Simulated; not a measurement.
# NaC, a composed functional: a self-consistent calculation at fixed positions

Program: an electronic-structure code (development build), plane waves with its own PAW datasets. The cell is a known structure type with other elements put in, at an estimated volume. It was generated, and needn't be a real material.

## Input

Lengths are in Å, energies in eV and positions fractional. Keys for the starting density, mixing and convergence are left out.

```yaml
crystal:
  lattice:
    - [3.711492, 0.0, 0.0]
    - [0.0, 3.711492, 0.0]
    - [0.0, 0.0, 3.711492]
  atoms:
    - { symbol: Na, position: [0.0, 0.0, 0.0] }
    - { symbol: C, position: [0.5, 0.5, 0.5] }
kpoints:
  mp_grid: { grid: [3, 3, 3], shift: [0, 0, 0] }
magnetization:
  spin_polarized: false
scf:
  occupations: { method: gaussian, width: 0.0633 }
hamiltonian:
  pseudopotentials: { kind: paw }
  xc:
    exchange: hjs_pbesol
    correlation: pbesol
    exx: { coeff: 0.203, omega: 0.291 }
basis:
  ecutwfc: 420
```

## Result

The hybrid ran on the mesh above. Its free energy and density were then corrected to a 5×5×5 mesh, by adding the change that a PBEsol run showed between the two meshes.

- Free energy: -1719.8724 eV per cell, -859.9362 eV per atom (its zero depends on the PAW datasets)
- Valence electrons: 13
- k-points at the start of the run: 4
- Spin: not polarised

Electrons near each atom are the smooth valence density's integral over a sphere (radii in Å: Na 1.40, C 1.06). The spheres may overlap, only waves up to 11 Å⁻¹ are summed, and the values aren't ionic charges.

| Atom | Electrons |
|---|---|
| Na 1 | 8.14 |
| C 2 | 2.93 |

Long-wave Fourier components of the smooth valence density, as its integral over the cell times exp(-iG·r), in electrons:

| h k l | d, Å | Re | Im |
|---|---|---|---|
| 0 0 1 | 3.712 | 4.46 | 0.00 |
| 0 1 0 | 3.712 | 4.46 | 0.00 |
| 1 0 0 | 3.712 | 4.46 | 0.00 |
| 0 1 1 | 2.624 | 8.00 | 0.00 |
| 0 1 -1 | 2.624 | 8.00 | 0.00 |
| 1 0 1 | 2.624 | 8.00 | 0.00 |
| 1 0 -1 | 2.624 | 8.00 | 0.00 |
| 1 1 0 | 2.624 | 8.00 | 0.00 |
| 1 -1 0 | 2.624 | 8.00 | 0.00 |
| 1 1 1 | 2.143 | 4.48 | 0.00 |
| 1 1 -1 | 2.143 | 4.48 | 0.00 |
| 1 -1 1 | 2.143 | 4.48 | 0.00 |
| 1 -1 -1 | 2.143 | 4.48 | 0.00 |
| 0 0 2 | 1.856 | 5.86 | 0.00 |

A later search on this cell and these settings reached a state 13 meV per atom lower, so the state above isn't the ground state.
